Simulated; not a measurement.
# Al8Mn4Sc, a composed functional: a self-consistent calculation at fixed positions

Program: an electronic-structure code (development build), plane waves with its own PAW datasets. The cell is a crystal's, with a point defect. It was generated, and needn't be a real material.

## Input

Lengths are in Å, energies in eV and positions fractional. Keys for the starting density, mixing and convergence are left out.

```yaml
crystal:
  lattice:
    - [0.000957, 0.005845, 5.107715]
    - [4.425732, -4.472888, 2.549623]
    - [4.404274, 4.452387, -2.547964]
  atoms:
    - { symbol: Al, position: [0.030272, 0.006829, 0.991953] }
    - { symbol: Mn, position: [0.503567, 0.982461, 0.490719] }
    - { symbol: Mn, position: [0.545778, 0.493943, 0.018637] }
    - { symbol: Mn, position: [0.043235, 0.949882, 0.493274] }
    - { symbol: Mn, position: [0.006765, 0.50652, 0.017225] }
    - { symbol: Al, position: [0.488176, 0.757239, 0.785049] }
    - { symbol: Al, position: [0.242797, 0.229819, 0.827936] }
    - { symbol: Al, position: [0.514922, 0.201229, 0.186865] }
    - { symbol: Al, position: [0.7706, 0.733209, 0.227627] }
    - { symbol: Sc, position: [0.041167, 0.336352, 0.371579] }
    - { symbol: Al, position: [0.377109, 0.613257, 0.345201] }
    - { symbol: Al, position: [0.982453, 0.686353, 0.646382] }
    - { symbol: Al, position: [0.667053, 0.342196, 0.646072] }
kpoints:
  mp_grid: { grid: [4, 3, 3], shift: [0.0, 0.5, 0.0] }
magnetization:
  spin_polarized: false
scf:
  occupations: { method: fermi_dirac }
  lower_state_search: "off"
hamiltonian:
  pseudopotentials: { kind: paw }
  xc: { exchange: r2scan, correlation: pbe }
basis:
  ecutwfc: 500
```

## Result

- Free energy: -22073.7847 eV per cell, -1697.9834 eV per atom (its zero depends on the PAW datasets)
- Energy extrapolated to zero smearing: -22073.6433 eV per cell
- Valence electrons: 95
- k-points at the start of the run: 19
- Spin: not polarised

Electrons near each atom are the smooth valence density's integral over a sphere (radii in Å: Al 1.40, Mn 1.40, Sc 1.40). The spheres may overlap, only waves up to 11 Å⁻¹ are summed, and the values aren't ionic charges.

| Atom | Electrons |
|---|---|
| Al 1 | 1.67 |
| Mn 2 | 14.60 |
| Mn 3 | 14.86 |
| Mn 4 | 14.76 |
| Mn 5 | 14.96 |
| Al 6 | 2.37 |
| Al 7 | 2.42 |
| Al 8 | 2.36 |
| Al 9 | 2.65 |
| Sc 10 | 9.76 |
| Al 11 | 2.35 |
| Al 12 | 2.31 |
| Al 13 | 2.17 |

Long-wave Fourier components of the smooth valence density, as its integral over the cell times exp(-iG·r), in electrons:

| h k l | d, Å | Re | Im |
|---|---|---|---|
| 0 1 0 | 6.294 | -6.40 | -0.73 |
| 0 0 1 | 6.265 | -5.80 | -9.76 |
| 0 1 -1 | 4.465 | -39.4 | -6.38 |
| 1 0 0 | 4.438 | 6.41 | -2.06 |
| 1 1 -1 | 4.429 | 5.02 | -2.90 |
| 1 1 0 | 4.422 | -5.83 | -7.72 |
| 1 0 -1 | 4.421 | -3.55 | 10.8 |
| 0 1 1 | 4.415 | -47.6 | 2.91 |
| 1 -1 0 | 3.148 | -2.96 | -2.57 |
| 0 2 0 | 3.147 | 35.1 | 13.3 |
| 1 2 -1 | 3.143 | -1.69 | -5.64 |
| 1 0 1 | 3.142 | -3.85 | 2.15 |
| 1 1 -2 | 3.135 | -4.27 | 3.02 |
| 1 -1 -1 | 3.133 | -0.74 | -4.32 |

This state isn't known to be the ground state.
